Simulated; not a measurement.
# HgIO6H3Ir2Ti6, a composed functional: a self-consistent calculation at fixed positions

Program: an electronic-structure code (development build), plane waves with its own PAW datasets. The cell is a stack of two films. It was generated, and needn't be a real material.

## Input

Lengths are in Å, energies in eV and positions fractional. Keys for the starting density, mixing and convergence are left out.

```yaml
crystal:
  lattice:
    - [5.164676, 0.019554, 0.13919]
    - [0.566003, 5.080704, 0.165451]
    - [0.261602, 0.310612, 9.983605]
  atoms:
    - { symbol: Hg, position: [0.192387, 0.685321, 0.287251] }
    - { symbol: I, position: [0.52688, 0.986205, 0.055206] }
    - { symbol: O, position: [0.727598, 0.213679, 0.01376] }
    - { symbol: O, position: [0.486078, 0.154708, 0.22363] }
    - { symbol: O, position: [0.904267, 0.226309, 0.339431] }
    - { symbol: H, position: [0.950396, 0.417969, 0.346987] }
    - { symbol: O, position: [0.321673, 0.77286, 0.098697] }
    - { symbol: O, position: [0.572187, 0.672636, 0.42582] }
    - { symbol: H, position: [0.713161, 0.739366, 0.402267] }
    - { symbol: O, position: [0.802014, 0.709468, 0.124161] }
    - { symbol: H, position: [0.936937, 0.683661, 0.078564] }
    - { symbol: Ir, position: [0.024918, 0.708136, 0.63796] }
    - { symbol: Ir, position: [0.507447, 0.203162, 0.880056] }
    - { symbol: Ti, position: [0.519988, 0.955385, 0.638067] }
    - { symbol: Ti, position: [0.024242, 0.216525, 0.521739] }
    - { symbol: Ti, position: [0.517684, 0.464623, 0.635845] }
    - { symbol: Ti, position: [0.017073, 0.214058, 0.762454] }
    - { symbol: Ti, position: [0.766572, 0.709091, 0.88282] }
    - { symbol: Ti, position: [0.274415, 0.71566, 0.883838] }
kpoints:
  mp_grid: { grid: [4, 4, 2], shift: [0.5, 0.5, 0.5] }
magnetization:
  spin_polarized: false
scf:
  occupations: { method: fermi_dirac }
  lower_state_search: "off"
hamiltonian:
  pseudopotentials: { kind: paw }
  xc: { exchange: { rpbe: 0.71, pbe: 0.29 }, correlation: lyp }
basis:
  ecutwfc: 420
```

## Result

- Free energy: -63649.3738 eV per cell, -3349.9670 eV per atom (its zero depends on the PAW datasets)
- Energy extrapolated to zero smearing: -63649.1687 eV per cell
- Valence electrons: 182
- k-points at the start of the run: 16
- Spin: not polarised

Electrons near each atom are the smooth valence density's integral over a sphere (radii in Å: Hg 1.40, I 1.40, O 0.95, H 0.66, Ir 1.40, Ti 1.40). The spheres may overlap, only waves up to 11 Å⁻¹ are summed, and the values aren't ionic charges.

| Atom | Electrons |
|---|---|
| Hg 1 | 18.62 |
| I 2 | 18.36 |
| O 3 | 6.13 |
| O 4 | 5.58 |
| O 5 | 5.70 |
| H 6 | 0.95 |
| O 7 | 6.12 |
| O 8 | 5.89 |
| H 9 | 1.41 |
| O 10 | 6.03 |
| H 11 | 1.58 |
| Ir 12 | 15.97 |
| Ir 13 | 17.29 |
| Ti 14 | 10.96 |
| Ti 15 | 11.10 |
| Ti 16 | 11.00 |
| Ti 17 | 10.97 |
| Ti 18 | 11.25 |
| Ti 19 | 11.12 |

Long-wave Fourier components of the smooth valence density, as its integral over the cell times exp(-iG·r), in electrons:

| h k l | d, Å | Re | Im |
|---|---|---|---|
| 0 0 1 | 9.960 | 10.4 | 21.4 |
| 1 0 0 | 5.127 | -14.2 | -3.04 |
| 0 1 0 | 5.071 | 7.78 | 18.3 |
| 0 0 2 | 4.980 | -4.32 | -5.05 |
| 1 0 1 | 4.646 | -36.6 | 6.83 |
| 0 1 1 | 4.634 | 28.4 | 2.20 |
| 1 0 -1 | 4.475 | -20.1 | 8.85 |
| 0 1 -1 | 4.413 | 6.02 | 2.50 |
| 1 1 0 | 3.826 | -1.20 | 10.9 |
| 1 1 1 | 3.671 | -12.2 | 7.69 |
| 0 1 2 | 3.666 | 19.0 | -14.9 |
| 1 0 2 | 3.657 | -11.7 | 20.5 |
| 1 0 -2 | 3.493 | -17.3 | 13.3 |
| 1 1 -1 | 3.480 | -12.9 | 20.0 |

This state isn't known to be the ground state.
